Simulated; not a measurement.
# MnBi2Te4, r2SCAN: a self-consistent calculation at fixed positions

Program: an electronic-structure code (development build), plane waves with its own PAW datasets. The cell matches entry 7210230 of the Crystallography Open Database, at 1.015 times its volume per atom.

## Input

Lengths are in Å, energies in eV and positions fractional. Keys for the starting density, mixing and convergence are left out.

```yaml
crystal:
  lattice:
    - [2.177469, 3.771483, 0.0]
    - [-2.177469, 3.771483, 0.0]
    - [0.0, -2.514322, 13.703602]
  atoms:
    - { symbol: Mn, position: [0.0, 0.0, 0.0] }
    - { symbol: Bi, position: [0.4249, 0.4249, 0.2747] }
    - { symbol: Bi, position: [0.5751, 0.5751, 0.7253] }
    - { symbol: Te, position: [0.1333, 0.1333, 0.3999] }
    - { symbol: Te, position: [0.8667, 0.8667, 0.6001] }
    - { symbol: Te, position: [0.2944, 0.2944, 0.8832] }
    - { symbol: Te, position: [0.7056, 0.7056, 0.1168] }
kpoints:
  mp_grid: { grid: [5, 5, 2], shift: [0.0, 0.0, 0.5] }
magnetization:
  spin_polarized: false
scf:
  occupations: { method: methfessel_paxton, width: 0.1653 }
  lower_state_search: "off"
hamiltonian:
  pseudopotentials: { kind: paw }
  xc: r2scan
basis:
  ecutwfc: 500
```

## Result

- Free energy: -56703.9301 eV per cell, -8100.5614 eV per atom (its zero depends on the PAW datasets)
- Energy extrapolated to zero smearing: -56703.9200 eV per cell
- Valence electrons: 109
- k-points at the start of the run: 15
- Spin: not polarised

Electrons near each atom are the smooth valence density's integral over a sphere (radii in Å: Mn 1.40, Bi 1.40, Te 1.40). The spheres may overlap, only waves up to 11 Å⁻¹ are summed, and the values aren't ionic charges.

| Atom | Electrons |
|---|---|
| Mn 1 | 13.90 |
| Bi 2 | 12.66 |
| Bi 3 | 12.66 |
| Te 4 | 14.06 |
| Te 5 | 14.06 |
| Te 6 | 14.07 |
| Te 7 | 14.07 |

Long-wave Fourier components of the smooth valence density, as its integral over the cell times exp(-iG·r), in electrons:

| h k l | d, Å | Re | Im |
|---|---|---|---|
| 0 0 1 | 13.704 | 8.22 | 0.00 |
| 0 0 2 | 6.852 | 0.95 | 0.00 |
| 0 0 3 | 4.568 | 15.4 | 0.00 |
| 1 1 -1 | 3.756 | 3.32 | 0.00 |
| 0 1 0 | 3.756 | 3.32 | 0.00 |
| 1 0 0 | 3.756 | 3.32 | 0.00 |
| 1 1 0 | 3.710 | 1.72 | 0.00 |
| 0 1 -1 | 3.710 | 1.72 | 0.00 |
| 1 0 -1 | 3.710 | 1.72 | 0.00 |
| 1 1 -2 | 3.541 | -5.90 | 0.00 |
| 0 1 1 | 3.541 | -5.90 | 0.00 |
| 1 0 1 | 3.541 | -5.90 | 0.00 |
| 1 1 1 | 3.428 | -7.28 | 0.00 |
| 0 1 -2 | 3.428 | -7.28 | 0.00 |

This state isn't known to be the ground state.
